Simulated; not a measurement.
# IrCs2F6, PBE: a self-consistent calculation at fixed positions

Program: an electronic-structure code (development build), plane waves with its own PAW datasets. The cell is strained, with displaced atoms. It was generated, and needn't be a real material.

## Input

Lengths are in Å, energies in eV and positions fractional. Keys for the starting density, mixing and convergence are left out.

```yaml
crystal:
  lattice:
    - [6.146799, 0.012183, -0.172161]
    - [-3.062849, 5.518664, 0.006514]
    - [-0.138135, -0.073717, 5.048626]
  atoms:
    - { symbol: Ir, position: [0.010491, 0.00588, 0.454265] }
    - { symbol: Cs, position: [0.625199, 0.263822, 0.177762] }
    - { symbol: Cs, position: [0.338294, 0.668574, 0.825418] }
    - { symbol: F, position: [0.128844, 0.314751, 0.305186] }
    - { symbol: F, position: [0.701827, 0.822089, 0.259245] }
    - { symbol: F, position: [0.194767, 0.882688, 0.312325] }
    - { symbol: F, position: [0.314805, 0.190611, 0.698766] }
    - { symbol: F, position: [0.846301, 0.698942, 0.647977] }
    - { symbol: F, position: [0.890549, 0.18558, 0.701461] }
kpoints:
  mp_grid: { grid: [4, 3, 4], shift: [0.5, 0.0, 0.0] }
magnetization:
  spin_polarized: false
scf:
  occupations: { method: fermi_dirac }
  lower_state_search: "off"
hamiltonian:
  pseudopotentials: { kind: paw }
  xc: pbe
basis:
  ecutwfc: 420
```

## Result

- Free energy: -28128.9839 eV per cell, -3125.4427 eV per atom (its zero depends on the PAW datasets)
- Energy extrapolated to zero smearing: -28128.8532 eV per cell
- Valence electrons: 77
- k-points at the start of the run: 24
- Spin: not polarised

Electrons near each atom are the smooth valence density's integral over a sphere (radii in Å: Ir 1.40, Cs 1.40, F 0.96). The spheres may overlap, only waves up to 11 Å⁻¹ are summed, and the values aren't ionic charges.

| Atom | Electrons |
|---|---|
| Ir 1 | 16.64 |
| Cs 2 | 6.72 |
| Cs 3 | 6.70 |
| F 4 | 6.74 |
| F 5 | 6.74 |
| F 6 | 6.78 |
| F 7 | 6.70 |
| F 8 | 6.69 |
| F 9 | 6.67 |

Long-wave Fourier components of the smooth valence density, as its integral over the cell times exp(-iG·r), in electrons:

| h k l | d, Å | Re | Im |
|---|---|---|---|
| 0 1 0 | 5.523 | 18.4 | -3.00 |
| 1 0 0 | 5.373 | 17.3 | -2.84 |
| 1 -1 0 | 5.360 | 18.6 | 1.20 |
| 0 0 1 | 5.041 | -20.6 | -4.76 |
| 1 0 -1 | 3.796 | -18.2 | 2.93 |
| 0 1 -1 | 3.778 | -16.0 | 6.80 |
| 1 -1 -1 | 3.737 | -16.5 | 4.86 |
| 0 1 1 | 3.671 | -10.5 | -6.09 |
| 1 -1 1 | 3.611 | -15.6 | 1.35 |
| 1 0 1 | 3.567 | -18.0 | -0.26 |
| 1 1 0 | 3.162 | 4.09 | -3.61 |
| 1 -2 0 | 3.154 | 4.98 | -5.09 |
| 2 -1 0 | 3.070 | 6.78 | 5.35 |
| 0 2 0 | 2.761 | -12.7 | 0.28 |

This state isn't known to be the ground state.
